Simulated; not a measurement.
# K3Yb3S6, PBE: a self-consistent calculation at fixed positions

Program: an electronic-structure code (development build), plane waves with its own PAW datasets. The cell is a slab in vacuum. It was generated, and needn't be a real material.

## Input

Lengths are in Å, energies in eV and positions fractional. Keys for the starting density, mixing and convergence are left out.

```yaml
crystal:
  lattice:
    - [6.947612, 0.0, 0.0]
    - [-1.448536, 7.34224, 0.0]
    - [0.0, 0.0, 15.985189]
  atoms:
    - { symbol: K, position: [0.063054, 0.97386, 0.026462] }
    - { symbol: K, position: [0.55072, 0.923012, 0.15671] }
    - { symbol: K, position: [0.053728, 0.839544, 0.258994] }
    - { symbol: Yb, position: [0.847841, 0.479797, 0.082435] }
    - { symbol: Yb, position: [0.366198, 0.421987, 0.195215] }
    - { symbol: Yb, position: [0.81535, 0.346026, 0.330787] }
    - { symbol: S, position: [0.215969, 0.609668, 0.101668] }
    - { symbol: S, position: [0.726886, 0.560007, 0.20729] }
    - { symbol: S, position: [0.233819, 0.559536, 0.361905] }
    - { symbol: S, position: [0.448638, 0.259261, 0.050812] }
    - { symbol: S, position: [0.978032, 0.159504, 0.196338] }
    - { symbol: S, position: [0.454149, 0.155074, 0.315808] }
kpoints:
  mp_grid: { grid: [3, 3, 1], shift: [0.5, 0.5, 0.0] }
magnetization:
  spin_polarized: false
scf:
  occupations: { method: fermi_dirac }
  lower_state_search: "off"
hamiltonian:
  pseudopotentials: { kind: paw }
  xc: pbe
basis:
  ecutwfc: 420
```

## Result

- Free energy: -51422.6226 eV per cell, -4285.2186 eV per atom (its zero depends on the PAW datasets)
- Energy extrapolated to zero smearing: -51422.2658 eV per cell
- Valence electrons: 135
- k-points at the start of the run: 5
- Spin: not polarised

Electrons near each atom are the smooth valence density's integral over a sphere (radii in Å: K 1.40, Yb 1.40, S 1.32). The spheres may overlap, only waves up to 11 Å⁻¹ are summed, and the values aren't ionic charges.

| Atom | Electrons |
|---|---|
| K 1 | 7.82 |
| K 2 | 7.85 |
| K 3 | 7.91 |
| Yb 4 | 22.18 |
| Yb 5 | 22.08 |
| Yb 6 | 21.92 |
| S 7 | 5.43 |
| S 8 | 5.63 |
| S 9 | 5.05 |
| S 10 | 5.21 |
| S 11 | 5.26 |
| S 12 | 5.18 |

Long-wave Fourier components of the smooth valence density, as its integral over the cell times exp(-iG·r), in electrons:

| h k l | d, Å | Re | Im |
|---|---|---|---|
| 0 0 1 | 15.985 | 37.4 | -98.4 |
| 0 0 2 | 7.993 | -28.9 | -29.1 |
| 0 1 0 | 7.342 | -43.5 | -26.9 |
| 1 0 0 | 6.816 | 9.36 | 10.1 |
| 0 1 1 | 6.672 | -31.6 | 36.5 |
| 0 1 -1 | 6.672 | 11.2 | -31.3 |
| 1 0 1 | 6.270 | 9.99 | -2.81 |
| 1 0 -1 | 6.270 | -3.02 | 0.36 |
| 1 -1 0 | 5.561 | -13.7 | -19.5 |
| 0 1 2 | 5.407 | 18.0 | 23.6 |
| 0 1 -2 | 5.407 | 1.24 | -3.55 |
| 0 0 3 | 5.328 | 5.67 | -10.2 |
| 1 -1 1 | 5.252 | 1.10 | -3.39 |
| 1 -1 -1 | 5.252 | 17.2 | -20.3 |

This state isn't known to be the ground state.
